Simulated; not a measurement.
# OCNH5, a composed functional: a self-consistent calculation at fixed positions

Program: an electronic-structure code (development build), plane waves with its own PAW datasets. The system is an isolated atom, molecule or cluster in a periodic box.

## Input

Lengths are in Å, energies in eV and positions fractional. Keys for the starting density, mixing and convergence are left out.

```yaml
crystal:
  lattice:
    - [10.022013, 0.0, 0.0]
    - [0.0, 10.508832, 0.0]
    - [0.0, 0.0, 9.731487]
  atoms:
    - { symbol: O, position: [0.528667852, 0.573743169, 0.605745613] }
    - { symbol: C, position: [0.522040258, 0.539303975, 0.473034935] }
    - { symbol: "N", position: [0.486833653, 0.402998117, 0.463635036] }
    - { symbol: H, position: [0.585110769, 0.641206475, 0.612546295] }
    - { symbol: H, position: [0.623778108, 0.535565931, 0.423368913] }
    - { symbol: H, position: [0.459176536, 0.593349235, 0.414334077] }
    - { symbol: H, position: [0.534088914, 0.358793525, 0.387453705] }
    - { symbol: H, position: [0.376221892, 0.406000828, 0.437705985] }
kpoints:
  mp_grid: { grid: [1, 1, 1], shift: [0.0, 0.0, 0.0] }
magnetization:
  spin_polarized: false
scf:
  occupations: { method: fermi_dirac, width: 0.0826 }
  lower_state_search: "off"
hamiltonian:
  pseudopotentials: { kind: paw }
  xc: { exchange: r2scan, correlation: pbesol }
basis:
  ecutwfc: 500
```

## Result

- Free energy: -1288.4214 eV per cell, -161.0527 eV per atom (its zero depends on the PAW datasets)
- Energy extrapolated to zero smearing: -1288.4214 eV per cell
- Valence electrons: 20
- k-points at the start of the run: 1
- Spin: not polarised

Electrons near each atom are the smooth valence density's integral over a sphere (radii in Å: O 0.95, C 1.06, N 1.02, H 0.66). The spheres may overlap, only waves up to 11 Å⁻¹ are summed, and the values aren't ionic charges.

| Atom | Electrons |
|---|---|
| O 1 | 6.16 |
| C 2 | 5.11 |
| N 3 | 5.39 |
| H 4 | 1.23 |
| H 5 | 0.87 |
| H 6 | 1.00 |
| H 7 | 1.01 |
| H 8 | 0.79 |

Long-wave Fourier components of the smooth valence density, as its integral over the cell times exp(-iG·r), in electrons:

| h k l | d, Å | Re | Im |
|---|---|---|---|
| 0 1 0 | 10.509 | -16.7 | 0.86 |
| 1 0 0 | 10.022 | -18.4 | 1.55 |
| 0 0 1 | 9.732 | -17.0 | 0.80 |
| 1 1 0 | 7.253 | 14.1 | -2.20 |
| 1 -1 0 | 7.253 | 16.7 | -0.61 |
| 0 1 1 | 7.140 | 11.6 | -1.05 |
| 0 1 -1 | 7.140 | 16.8 | 0.48 |
| 1 0 1 | 6.982 | 14.9 | -2.07 |
| 1 0 -1 | 6.982 | 16.5 | -0.26 |
| 1 1 1 | 5.815 | -8.93 | 1.90 |
| 1 1 -1 | 5.815 | -15.1 | 0.77 |
| 1 -1 1 | 5.815 | -16.0 | 1.99 |
| 1 -1 -1 | 5.815 | -12.4 | -0.35 |
| 0 2 0 | 5.254 | 8.88 | -2.10 |

This state isn't known to be the ground state.
